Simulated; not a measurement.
# Na2Ge2Ru2, PBEsol: a self-consistent calculation at fixed positions

Program: an electronic-structure code (development build), plane waves with its own PAW datasets. The cell is a known structure type with other elements put in, then strained and with its atoms displaced. It was generated, and needn't be a real material.

## Input

Lengths are in Å, energies in eV and positions fractional. Keys for the starting density, mixing and convergence are left out.

```yaml
crystal:
  lattice:
    - [4.022789, 0.028611, 0.012025]
    - [0.028611, 4.056341, 0.044116]
    - [0.021448, 0.078687, 7.379098]
  atoms:
    - { symbol: Na, position: [0.267909, 0.237597, 0.630377] }
    - { symbol: Na, position: [0.761989, 0.758678, 0.371377] }
    - { symbol: Ge, position: [0.248347, 0.221044, 0.2289] }
    - { symbol: Ge, position: [0.795142, 0.747255, 0.786385] }
    - { symbol: Ru, position: [0.726542, 0.242532, 0.000949] }
    - { symbol: Ru, position: [0.234099, 0.736628, 0.986354] }
kpoints:
  mp_grid: { grid: [5, 5, 3], shift: [0.0, 0.5, 0.0] }
magnetization:
  spin_polarized: false
scf:
  occupations: { method: fermi_dirac }
  lower_state_search: "off"
hamiltonian:
  pseudopotentials: { kind: paw }
  xc: pbesol
basis:
  ecutwfc: 420
```

## Result

- Free energy: -23091.4510 eV per cell, -3848.5752 eV per atom (its zero depends on the PAW datasets)
- Energy extrapolated to zero smearing: -23091.3646 eV per cell
- Valence electrons: 78
- k-points at the start of the run: 38
- Spin: not polarised

Electrons near each atom are the smooth valence density's integral over a sphere (radii in Å: Na 1.40, Ge 1.40, Ru 1.40). The spheres may overlap, only waves up to 11 Å⁻¹ are summed, and the values aren't ionic charges.

| Atom | Electrons |
|---|---|
| Na 1 | 8.34 |
| Na 2 | 8.32 |
| Ge 3 | 12.95 |
| Ge 4 | 13.20 |
| Ru 5 | 15.06 |
| Ru 6 | 15.10 |

Long-wave Fourier components of the smooth valence density, as its integral over the cell times exp(-iG·r), in electrons:

| h k l | d, Å | Re | Im |
|---|---|---|---|
| 0 0 1 | 7.378 | 22.4 | 1.00 |
| 0 1 0 | 4.055 | 2.39 | 0.17 |
| 1 0 0 | 4.022 | 2.43 | -0.49 |
| 0 0 2 | 3.689 | 1.46 | 3.75 |
| 0 1 1 | 3.587 | -12.3 | -1.14 |
| 1 0 1 | 3.540 | -8.71 | 2.71 |
| 1 0 -1 | 3.523 | 9.36 | -1.08 |
| 0 1 -1 | 3.522 | 10.4 | 2.93 |
| 1 1 0 | 2.876 | -13.3 | 5.27 |
| 1 -1 0 | 2.836 | 12.9 | -6.86 |
| 0 1 2 | 2.758 | -22.5 | -0.32 |
| 1 0 2 | 2.726 | -20.0 | 3.62 |
| 1 0 -2 | 2.711 | 14.4 | -1.34 |
| 0 1 -2 | 2.700 | 18.7 | 1.21 |

This state isn't known to be the ground state.
